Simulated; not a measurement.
# LuRu, a composed functional: a self-consistent calculation at fixed positions

Program: an electronic-structure code (development build), plane waves with its own PAW datasets. The system is an isolated atom, molecule or cluster in a periodic box.

## Input

Lengths are in Å, energies in eV and positions fractional. Keys for the starting density, mixing and convergence are left out.

```yaml
crystal:
  lattice:
    - [15.233775, 0.0, 0.0]
    - [0.0, 12.319, 0.0]
    - [0.0, 0.0, 13.747252]
  atoms:
    - { symbol: Lu, position: [0.373462615, 0.529940116, 0.420602877], spin: 1.0 }
    - { symbol: Ru, position: [0.626537385, 0.470059884, 0.579397123], spin: 4.0 }
kpoints:
  mp_grid: { grid: [1, 1, 1], shift: [0, 0, 0] }
magnetization:
  spin_polarized: true
scf:
  occupations: { method: fermi_dirac, width: 0.0318 }
hamiltonian:
  pseudopotentials: { kind: paw }
  xc: { preset: r2scan0, exx: 0.228 }
basis:
  ecutwfc: 500
```

## Result

- Free energy: -20619.7301 eV per cell, -10309.8650 eV per atom (its zero depends on the PAW datasets)
- Valence electrons: 41
- k-points at the start of the run: 1
- Spin: collinear
- Total spin moment of the cell: about 3.0 μB

Electrons near each atom are the smooth valence density's integral over a sphere (radii in Å: Lu 1.40, Ru 1.40). The spheres may overlap, only waves up to 11 Å⁻¹ are summed, and the values aren't ionic charges. The spin moments are the program's own, from other spheres that don't overlap.

| Atom | Electrons | Spin moment, μB |
|---|---|---|
| Lu 1 | 22.64 | -0.65 |
| Ru 2 | 14.50 | 3.50 |

Long-wave Fourier components of the smooth valence density, as its integral over the cell times exp(-iG·r), in electrons:

| h k l | d, Å | Re | Im |
|---|---|---|---|
| 1 0 0 | 15.234 | -28.1 | -6.11 |
| 0 0 1 | 13.747 | -35.1 | -4.09 |
| 0 1 0 | 12.319 | -38.9 | 1.58 |
| 1 0 1 | 10.206 | 10.8 | 8.12 |
| 1 0 -1 | 10.206 | 37.4 | 2.47 |
| 1 1 0 | 9.579 | 31.9 | 4.78 |
| 1 -1 0 | 9.579 | 21.6 | 6.98 |
| 0 1 1 | 9.174 | 36.8 | 2.56 |
| 0 1 -1 | 9.174 | 29.9 | -5.32 |
| 1 1 1 | 7.859 | -17.0 | -7.39 |
| 1 1 -1 | 7.859 | -37.7 | -0.90 |
| 1 -1 1 | 7.859 | -3.45 | -8.27 |
| 1 -1 -1 | 7.859 | -33.5 | -3.86 |
| 2 0 0 | 7.617 | -0.63 | 8.30 |

This state isn't known to be the ground state.
